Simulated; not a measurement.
# Ir6Mg2, r2SCAN: a self-consistent calculation at fixed positions

Program: an electronic-structure code (development build), plane waves with its own PAW datasets. The cell is a known structure type with other elements put in, then strained and with its atoms displaced. It was generated, and needn't be a real material.

## Input

Lengths are in Å, energies in eV and positions fractional. Keys for the starting density, mixing and convergence are left out.

```yaml
crystal:
  lattice:
    - [5.574375, 0.014782, -0.019236]
    - [-2.774386, 4.863282, 0.03149]
    - [-0.015365, 0.020174, 4.414367]
  atoms:
    - { symbol: Ir, position: [0.81545, 0.709571, 0.231896] }
    - { symbol: Ir, position: [0.183062, 0.832489, 0.75525] }
    - { symbol: Ir, position: [0.341126, 0.166951, 0.253451] }
    - { symbol: Ir, position: [0.089112, 0.260405, 0.755731] }
    - { symbol: Ir, position: [0.863388, 0.25878, 0.203464] }
    - { symbol: Ir, position: [0.70762, 0.793463, 0.788514] }
    - { symbol: Mg, position: [0.294389, 0.700203, 0.30801] }
    - { symbol: Mg, position: [0.714706, 0.393705, 0.730227] }
kpoints:
  mp_grid: { grid: [4, 4, 4], shift: [0.0, 0.0, 0.5] }
magnetization:
  spin_polarized: false
scf:
  occupations: { method: gaussian, width: 0.1362 }
  lower_state_search: "off"
hamiltonian:
  pseudopotentials: { kind: paw }
  xc: r2scan
basis:
  ecutwfc: 500
```

## Result

- Free energy: -75541.0249 eV per cell, -9442.6281 eV per atom (its zero depends on the PAW datasets)
- Energy extrapolated to zero smearing: -75540.9889 eV per cell
- Valence electrons: 122
- k-points at the start of the run: 32
- Spin: not polarised

Electrons near each atom are the smooth valence density's integral over a sphere (radii in Å: Ir 1.40, Mg 1.40). The spheres may overlap, only waves up to 11 Å⁻¹ are summed, and the values aren't ionic charges.

| Atom | Electrons |
|---|---|
| Ir 1 | 16.51 |
| Ir 2 | 16.20 |
| Ir 3 | 16.01 |
| Ir 4 | 16.28 |
| Ir 5 | 16.26 |
| Ir 6 | 16.62 |
| Mg 7 | 9.72 |
| Mg 8 | 9.93 |

Long-wave Fourier components of the smooth valence density, as its integral over the cell times exp(-iG·r), in electrons:

| h k l | d, Å | Re | Im |
|---|---|---|---|
| 0 1 0 | 4.870 | 2.87 | 1.94 |
| 1 0 0 | 4.849 | 16.4 | 4.87 |
| 1 -1 0 | 4.827 | 5.47 | -7.22 |
| 0 0 1 | 4.414 | 5.01 | 0.74 |
| 0 1 1 | 3.286 | -5.14 | 0.38 |
| 1 -1 -1 | 3.275 | 8.68 | -3.03 |
| 1 0 -1 | 3.267 | 3.22 | 1.42 |
| 1 0 1 | 3.262 | 3.51 | 13.2 |
| 0 1 -1 | 3.256 | 8.61 | -2.94 |
| 1 -1 1 | 3.240 | -2.24 | 7.16 |
| 1 1 0 | 2.812 | -4.99 | -17.1 |
| 1 -2 0 | 2.799 | -2.73 | -7.81 |
| 2 -1 0 | 2.787 | -5.84 | 19.3 |
| 0 2 0 | 2.435 | -40.3 | 4.57 |

This state isn't known to be the ground state.
